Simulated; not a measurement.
# AgTi, a composed functional: a self-consistent calculation at fixed positions

Program: an electronic-structure code (development build), plane waves with its own PAW datasets. The cell matches entry 1509561 of the Crystallography Open Database, at 0.990 times its volume per atom.

## Input

Lengths are in Å, energies in eV and positions fractional. Keys for the starting density, mixing and convergence are left out.

```yaml
crystal:
  lattice:
    - [2.891998, 0.0, 0.0]
    - [0.0, 2.891998, 0.0]
    - [0.0, 0.0, 4.062948]
  atoms:
    - { symbol: Ag, position: [0.0, 0.0, 0.0] }
    - { symbol: Ti, position: [0.5, 0.5, 0.5], spin: 1.0 }
kpoints:
  mp_grid: { grid: [4, 4, 3], shift: [0, 0, 0] }
magnetization:
  spin_polarized: true
scf:
  occupations: { method: fermi_dirac }
hamiltonian:
  pseudopotentials: { kind: paw }
  xc:
    exchange: pbe
    correlation: pbe
    exx: { coeff: 0.351, omega: 0.231 }
basis:
  ecutwfc: 420
```

## Result

- Free energy: -10093.8617 eV per cell, -5046.9309 eV per atom (its zero depends on the PAW datasets)
- Energy extrapolated to zero smearing: -10093.8520 eV per cell
- Valence electrons: 31
- k-points at the start of the run: 12
- Spin: collinear
- Total spin moment of the cell: about 0.8 μB

Electrons near each atom are the smooth valence density's integral over a sphere (radii in Å: Ag 1.40, Ti 1.40). The spheres may overlap, only waves up to 11 Å⁻¹ are summed, and the values aren't ionic charges. The spin moments are the program's own, from other spheres that don't overlap.

| Atom | Electrons | Spin moment, μB |
|---|---|---|
| Ag 1 | 18.35 | -0.02 |
| Ti 2 | 10.68 | 0.70 |

Long-wave Fourier components of the smooth valence density, as the integral over the cell of the density times exp(-iG·r), in electrons:

| h k l | d, Å | Re | Im |
|---|---|---|---|
| 0 0 1 | 4.063 | 6.22 | 0.00 |
| 0 1 0 | 2.892 | 5.43 | 0.00 |
| 1 0 0 | 2.892 | 5.43 | 0.00 |
| 0 1 1 | 2.356 | 15.9 | 0.00 |
| 0 1 -1 | 2.356 | 15.9 | 0.00 |
| 1 0 1 | 2.356 | 15.9 | 0.00 |
| 1 0 -1 | 2.356 | 15.9 | 0.00 |
| 1 1 0 | 2.045 | 13.4 | 0.00 |
| 1 -1 0 | 2.045 | 13.4 | 0.00 |
| 0 0 2 | 2.031 | 13.5 | 0.00 |
| 1 1 1 | 1.827 | 3.03 | 0.00 |
| 1 1 -1 | 1.827 | 3.03 | 0.00 |
| 1 -1 1 | 1.827 | 3.03 | 0.00 |
| 1 -1 -1 | 1.827 | 3.03 | 0.00 |

This state isn't known to be the ground state.
